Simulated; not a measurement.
# LiSn, PBE: a self-consistent calculation at fixed positions

Program: an electronic-structure code (development build), plane waves with its own PAW datasets. The system is an isolated atom, molecule or cluster in a periodic box.

## Input

Lengths are in Å, energies in eV and positions fractional. Keys for the starting density, mixing and convergence are left out.

```yaml
crystal:
  lattice:
    - [7.416043, 0.0, 0.0]
    - [0.0, 9.613438, 0.0]
    - [0.0, 0.0, 11.501586]
  atoms:
    - { symbol: Li, position: [0.493376879, 0.397580295, 0.666521288], spin: 1.0 }
    - { symbol: Sn, position: [0.506623121, 0.602419705, 0.333478712], spin: 2.0 }
kpoints:
  mp_grid: { grid: [1, 1, 1], shift: [0.0, 0.0, 0.0] }
magnetization:
  spin_polarized: true
scf:
  occupations: { method: fermi_dirac, width: 0.042 }
hamiltonian:
  pseudopotentials: { kind: paw }
  xc: pbe
basis:
  ecutwfc: 420
```

## Result

- Free energy: -6224.6765 eV per cell, -3112.3383 eV per atom (its zero depends on the PAW datasets)
- Energy extrapolated to zero smearing: -6224.6404 eV per cell
- Valence electrons: 17
- k-points at the start of the run: 1
- Spin: collinear
- Total spin moment of the cell: about 1.8 μB

Electrons near each atom are the smooth valence density's integral over a sphere (radii in Å: Li 1.40, Sn 1.40). The spheres may overlap, only waves up to 11 Å⁻¹ are summed, and the values aren't ionic charges. The spin moments are the program's own, from other spheres that don't overlap.

| Atom | Electrons | Spin moment, μB |
|---|---|---|
| Li 1 | 2.16 | -0.16 |
| Sn 2 | 11.98 | 1.44 |

Long-wave Fourier components of the smooth valence density, as its integral over the cell times exp(-iG·r), in electrons:

| h k l | d, Å | Re | Im |
|---|---|---|---|
| 0 0 1 | 11.502 | -8.14 | -9.40 |
| 0 1 0 | 9.613 | -12.6 | 6.37 |
| 1 0 0 | 7.416 | -15.1 | 0.43 |
| 0 1 1 | 7.376 | 13.8 | 3.96 |
| 0 1 -1 | 7.376 | -1.63 | -10.1 |
| 1 0 1 | 6.233 | 7.77 | 8.28 |
| 1 0 -1 | 6.233 | 6.74 | -8.69 |
| 1 1 0 | 5.872 | 11.0 | -6.08 |
| 1 -1 0 | 5.872 | 11.7 | 5.44 |
| 0 0 2 | 5.751 | -6.81 | 8.17 |
| 1 1 1 | 5.230 | -12.7 | -3.24 |
| 1 1 -1 | 5.230 | 2.07 | 9.08 |
| 1 -1 1 | 5.230 | 0.96 | -9.18 |
| 1 -1 -1 | 5.230 | -12.2 | 3.94 |

This state isn't known to be the ground state.
